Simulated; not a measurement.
# GeAsEu, a composed functional: a self-consistent calculation at fixed positions

Program: an electronic-structure code (development build), plane waves with its own PAW datasets. The system is an isolated atom, molecule or cluster in a periodic box.

## Input

Lengths are in Å, energies in eV and positions fractional. Keys for the starting density, mixing and convergence are left out.

```yaml
crystal:
  lattice:
    - [9.457934, 0.0, 0.0]
    - [0.0, 9.818506, 0.0]
    - [0.0, 0.0, 9.372424]
  atoms:
    - { symbol: Ge, position: [0.370949909, 0.642672742, 0.625665715] }
    - { symbol: As, position: [0.48921461, 0.592847723, 0.374334285] }
    - { symbol: Eu, position: [0.629050091, 0.357327258, 0.507615726], spin: 7 }
kpoints:
  mp_grid: { grid: [1, 1, 1], shift: [0.0, 0.0, 0.0] }
magnetization:
  spin_polarized: true
scf:
  occupations: { method: fermi_dirac }
hamiltonian:
  pseudopotentials: { kind: paw }
  xc: { exchange: r2scan, correlation: pbesol }
basis:
  ecutwfc: 500
```

## Result

- Free energy: -17965.1572 eV per cell, -5988.3857 eV per atom (its zero depends on the PAW datasets)
- Energy extrapolated to zero smearing: -17965.1377 eV per cell
- Valence electrons: 46
- k-points at the start of the run: 1
- Spin: collinear
- Total spin moment of the cell: about 8.0 μB

Electrons near each atom are the smooth valence density's integral over a sphere (radii in Å: Ge 1.40, As 1.40, Eu 1.40). The spheres may overlap, only waves up to 11 Å⁻¹ are summed, and the values aren't ionic charges. The spin moments are the program's own, from other spheres that don't overlap.

| Atom | Electrons | Spin moment, μB |
|---|---|---|
| Ge 1 | 12.45 | 0.30 |
| As 2 | 13.83 | -0.20 |
| Eu 3 | 14.81 | 7.02 |

Long-wave Fourier components of the smooth valence density, as its integral over the cell times exp(-iG·r), in electrons:

| h k l | d, Å | Re | Im |
|---|---|---|---|
| 0 1 0 | 9.819 | -30.4 | 6.74 |
| 1 0 0 | 9.458 | -34.5 | 0.31 |
| 0 0 1 | 9.372 | -35.0 | -0.10 |
| 1 1 0 | 6.812 | 39.5 | -6.71 |
| 1 -1 0 | 6.812 | 7.73 | 6.93 |
| 0 1 1 | 6.779 | 21.9 | 0.99 |
| 0 1 -1 | 6.779 | 24.0 | -3.43 |
| 1 0 1 | 6.657 | 31.4 | -0.16 |
| 1 0 -1 | 6.657 | 20.6 | -6.41 |
| 1 1 1 | 5.510 | -34.5 | 5.40 |
| 1 1 -1 | 5.510 | -26.5 | 2.97 |
| 1 -1 1 | 5.510 | -6.95 | -9.57 |
| 1 -1 -1 | 5.510 | -2.30 | 8.16 |
| 0 2 0 | 4.909 | -0.24 | -10.5 |

This state isn't known to be the ground state.
